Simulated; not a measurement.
# Ir2Ga6, r2SCAN with spin-orbit coupling: a self-consistent calculation at fixed positions

Program: an electronic-structure code (development build), plane waves with its own PAW datasets. The cell is a known structure type with other elements put in, at an estimated volume. It was generated, and needn't be a real material.

## Input

Lengths are in Å, energies in eV and positions fractional. Keys for the starting density, mixing and convergence are left out.

```yaml
crystal:
  lattice:
    - [3.24721, 0.0, 0.0]
    - [1.623605, -4.634119, 0.0]
    - [0.0, 0.0, -8.551882]
  atoms:
    - { symbol: Ir, position: [0.2357, 0.5286, 0.636], spin: 1, spin_axis: [0.0, 0.0, -1.0] }
    - { symbol: Ir, position: [0.7643, 0.4714, 0.136], spin: 1, spin_axis: [0.0, 0.0, -1.0] }
    - { symbol: Ga, position: [0.636, 0.728, 0.419] }
    - { symbol: Ga, position: [0.364, 0.272, 0.919] }
    - { symbol: Ga, position: [0.9507, 0.0986, 0.642] }
    - { symbol: Ga, position: [0.0493, 0.9014, 0.142] }
    - { symbol: Ga, position: [0.6329, 0.7342, 0.841] }
    - { symbol: Ga, position: [0.3671, 0.2658, 0.341] }
kpoints:
  mp_grid: { grid: [6, 4, 2], shift: [0.5, 0.5, 0.5] }
magnetization:
  noncollinear: true
  spin_orbit: true
scf:
  occupations: { method: fermi_dirac, width: 0.0598 }
hamiltonian:
  pseudopotentials: { kind: paw_fr }
  xc: r2scan
basis:
  ecutwfc: 500
```

## Result

- Free energy: -46577.4513 eV per cell, -5822.1814 eV per atom (its zero depends on the PAW datasets)
- Energy extrapolated to zero smearing: -46577.4342 eV per cell
- Valence electrons: 112
- k-points at the start of the run: 24
- Spin: spinor wavefunctions
- Total spin moment of the cell: about (0.0, 0.0, -0.2) μB

Electrons near each atom are the smooth valence density's integral over a sphere (radii in Å: Ir 1.40, Ga 1.40). The spheres may overlap, only waves up to 11 Å⁻¹ are summed, and the values aren't ionic charges. The spin moments are the program's own, under a smooth weight round each atom that overlaps its neighbours', so an atom can show some of a neighbour's spin and they needn't add up to the total.

| Atom | Electrons | Spin moment (x, y, z), μB |
|---|---|---|
| Ir 1 | 16.18 | 0.00, 0.00, -0.09 |
| Ir 2 | 16.18 | 0.00, 0.00, -0.09 |
| Ga 3 | 12.19 | 0.00, 0.00, 0.00 |
| Ga 4 | 12.19 | 0.00, 0.00, 0.00 |
| Ga 5 | 12.10 | 0.00, 0.00, 0.00 |
| Ga 6 | 12.10 | 0.00, 0.00, 0.00 |
| Ga 7 | 12.22 | 0.00, 0.00, 0.00 |
| Ga 8 | 12.22 | 0.00, 0.00, 0.00 |

Long-wave Fourier components of the smooth valence density, as its integral over the cell times exp(-iG·r), in electrons:

| h k l | d, Å | Re | Im |
|---|---|---|---|
| 0 1 0 | 4.634 | -14.0 | 0.00 |
| 0 0 2 | 4.276 | -5.72 | -8.97 |
| 0 1 1 | 4.074 | -1.40 | -2.19 |
| 0 1 -1 | 4.074 | 1.40 | -2.19 |
| 0 1 2 | 3.143 | -0.94 | 1.73 |
| 0 1 -2 | 3.143 | -0.94 | -1.73 |
| 1 0 0 | 3.065 | -5.21 | 0.00 |
| 1 1 0 | 3.065 | -5.22 | 0.00 |
| 1 0 1 | 2.885 | 5.72 | 4.62 |
| 1 0 -1 | 2.885 | -5.72 | 4.62 |
| 1 1 1 | 2.885 | -5.72 | -4.62 |
| 1 1 -1 | 2.885 | 5.72 | -4.62 |
| 1 0 2 | 2.491 | -4.57 | -35.6 |
| 1 0 -2 | 2.491 | -4.57 | 35.6 |

This state isn't known to be the ground state.
